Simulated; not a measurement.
# Co4C2, r2SCAN with spin-orbit coupling: a self-consistent calculation at fixed positions

Program: an electronic-structure code (development build), plane waves with its own PAW datasets. The cell is a known structure type with other elements put in, then strained and with its atoms displaced. It was generated, and needn't be a real material.

## Input

Lengths are in Å, energies in eV and positions fractional. Keys for the starting density, mixing and convergence are left out.

```yaml
crystal:
  lattice:
    - [-2.726567, 2.441562, 2.204465]
    - [2.591895, -2.427052, 2.027143]
    - [2.753187, 2.453672, -2.187218]
  atoms:
    - { symbol: Co, position: [0.617402, 0.109013, 0.858752], spin: 3, spin_axis: [-0.63815, 0.57145, 0.51595] }
    - { symbol: Co, position: [0.175086, 0.31257, 0.447249], spin: 3, spin_axis: [-0.63815, 0.57145, 0.51595] }
    - { symbol: Co, position: [0.334893, 0.837268, 0.131818], spin: 3, spin_axis: [-0.63815, 0.57145, 0.51595] }
    - { symbol: Co, position: [0.799862, 0.726435, 0.549064], spin: 3, spin_axis: [-0.63815, 0.57145, 0.51595] }
    - { symbol: C, position: [0.217911, 0.222568, 0.971022] }
    - { symbol: C, position: [0.744814, 0.750181, 0.031718] }
kpoints:
  mp_grid: { grid: [6, 6, 5], shift: [0.0, 0.5, 0.5] }
magnetization:
  noncollinear: true
  spin_orbit: true
scf:
  occupations: { method: fermi_dirac }
hamiltonian:
  pseudopotentials: { kind: paw_fr }
  xc: r2scan
basis:
  ecutwfc: 500
```

## Result

- Free energy: -21018.5757 eV per cell, -3503.0959 eV per atom (its zero depends on the PAW datasets)
- Energy extrapolated to zero smearing: -21018.4919 eV per cell
- Valence electrons: 76
- k-points at the start of the run: 180
- Spin: spinor wavefunctions
- Total spin moment of the cell: about (-3.6, 3.3, 3.0) μB

Electrons near each atom are the smooth valence density's integral over a sphere (radii in Å: Co 1.39, C 1.06). The spheres may overlap, only waves up to 11 Å⁻¹ are summed, and the values aren't ionic charges. The spin moments are the program's own, under a smooth weight round each atom that overlaps its neighbours', so an atom can show some of a neighbour's spin and they needn't add up to the total.

| Atom | Electrons | Spin moment (x, y, z), μB |
|---|---|---|
| Co 1 | 17.46 | -0.98, 0.88, 0.80 |
| Co 2 | 17.32 | -0.91, 0.82, 0.74 |
| Co 3 | 17.42 | -1.00, 0.89, 0.81 |
| Co 4 | 17.50 | -0.83, 0.74, 0.67 |
| C 5 | 3.88 | -0.10, 0.09, 0.08 |
| C 6 | 3.83 | -0.10, 0.09, 0.08 |

Long-wave Fourier components of the smooth valence density, as its integral over the cell times exp(-iG·r), in electrons:

| h k l | d, Å | Re | Im |
|---|---|---|---|
| 0 0 1 | 3.627 | -2.84 | 0.18 |
| 1 -1 0 | 3.588 | -0.85 | 5.01 |
| 1 0 -1 | 3.417 | 2.16 | 0.36 |
| 0 1 0 | 3.218 | 10.5 | 3.79 |
| 1 0 0 | 3.210 | -5.90 | -1.62 |
| 0 1 -1 | 3.187 | 10.3 | -2.51 |
| 1 -1 -1 | 2.668 | -32.8 | -3.34 |
| 1 -1 1 | 2.447 | -23.9 | -2.70 |
| 1 1 -1 | 2.113 | 33.3 | 3.19 |
| 1 0 -2 | 2.102 | 11.2 | 1.16 |
| 2 -1 -1 | 2.094 | -17.1 | -3.96 |
| 0 1 1 | 2.013 | 18.5 | 3.96 |
| 1 -2 0 | 1.994 | -27.0 | -2.43 |
| 0 1 -2 | 1.991 | -31.4 | 0.36 |

This state isn't known to be the ground state.
